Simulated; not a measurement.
# VF6Cs2Bi, r2SCAN +U: a self-consistent calculation at fixed positions

Program: an electronic-structure code (development build), plane waves with its own PAW datasets. The cell is a known structure type with other elements put in, then strained and with its atoms displaced. It was generated, and needn't be a real material.

## Input

Lengths are in Å, energies in eV and positions fractional. Keys for the starting density, mixing and convergence are left out.

```yaml
crystal:
  lattice:
    - [-0.033798, 4.67675, 4.65083]
    - [4.671514, -0.112365, 4.729397]
    - [4.629221, 4.713025, -0.070073]
  atoms:
    - { symbol: V, position: [0.964399, 0.974851, 0.018826], spin: 2.0 }
    - { symbol: F, position: [0.78999, 0.210047, 0.261828] }
    - { symbol: F, position: [0.208559, 0.810298, 0.217055] }
    - { symbol: F, position: [0.197373, 0.751024, 0.777777] }
    - { symbol: F, position: [0.813956, 0.198152, 0.787281] }
    - { symbol: F, position: [0.20759, 0.193231, 0.78755] }
    - { symbol: F, position: [0.776283, 0.775866, 0.235107] }
    - { symbol: Cs, position: [0.241132, 0.25751, 0.242399] }
    - { symbol: Cs, position: [0.726325, 0.754176, 0.757337] }
    - { symbol: Bi, position: [0.521768, 0.507712, 0.497865] }
kpoints:
  mp_grid: { grid: [4, 3, 4], shift: [0.5, 0.0, 0.5] }
magnetization:
  spin_polarized: true
scf:
  occupations: { method: methfessel_paxton, width: 0.2239 }
hamiltonian:
  pseudopotentials: { kind: paw }
  xc: r2scan
  hubbard:
    sites: [{ species: V, l: d, u_eff: 2.97 }]
    projectors: all-electron-ortho-atomic
basis:
  ecutwfc: 500
```

## Result

- Free energy: -31565.2271 eV per cell, -3156.5227 eV per atom (its zero depends on the PAW datasets)
- Energy extrapolated to zero smearing: -31565.2294 eV per cell
- Valence electrons: 88
- k-points at the start of the run: 24
- Spin: collinear
- Total spin moment of the cell: about 4.0 μB

Electrons near each atom are the smooth valence density's integral over a sphere (radii in Å: V 1.40, F 0.96, Cs 1.40, Bi 1.40). The spheres may overlap, only waves up to 11 Å⁻¹ are summed, and the values aren't ionic charges. The spin moments are the program's own, from other spheres that don't overlap.

| Atom | Electrons | Spin moment, μB |
|---|---|---|
| V 1 | 12.41 | 1.72 |
| F 2 | 6.69 | 0.02 |
| F 3 | 6.70 | 0.02 |
| F 4 | 6.70 | 0.02 |
| F 5 | 6.76 | 0.03 |
| F 6 | 6.69 | 0.02 |
| F 7 | 6.78 | 0.03 |
| Cs 8 | 6.68 | 0.01 |
| Cs 9 | 6.68 | 0.02 |
| Bi 10 | 12.57 | 0.36 |

Eigenvalues of the Hubbard occupation matrices (spin up; spin down):

- V 1 3d: 0.12 0.21 0.41 0.99 0.99; 0.04 0.05 0.07 0.10 0.15

Long-wave Fourier components of the smooth valence density, as its integral over the cell times exp(-iG·r), in electrons:

| h k l | d, Å | Re | Im |
|---|---|---|---|
| 0 1 0 | 5.532 | 8.37 | 2.60 |
| 0 0 1 | 5.466 | 5.20 | -1.61 |
| 1 0 0 | 5.412 | 9.19 | 3.74 |
| 1 1 1 | 5.361 | 4.12 | 4.54 |
| 1 0 1 | 4.749 | 24.7 | -1.85 |
| 1 1 0 | 4.723 | 23.5 | 0.13 |
| 0 1 1 | 4.667 | 23.4 | 0.26 |
| 0 1 -1 | 3.403 | 15.7 | 2.78 |
| 1 -1 0 | 3.356 | 16.8 | 1.52 |
| 1 2 1 | 3.322 | 13.9 | -3.28 |
| 1 0 -1 | 3.317 | 14.0 | -1.45 |
| 1 1 2 | 3.302 | 13.6 | 2.78 |
| 2 1 1 | 3.298 | 13.6 | 4.01 |
| 1 -1 1 | 2.896 | -1.96 | -0.36 |

This state isn't known to be the ground state.
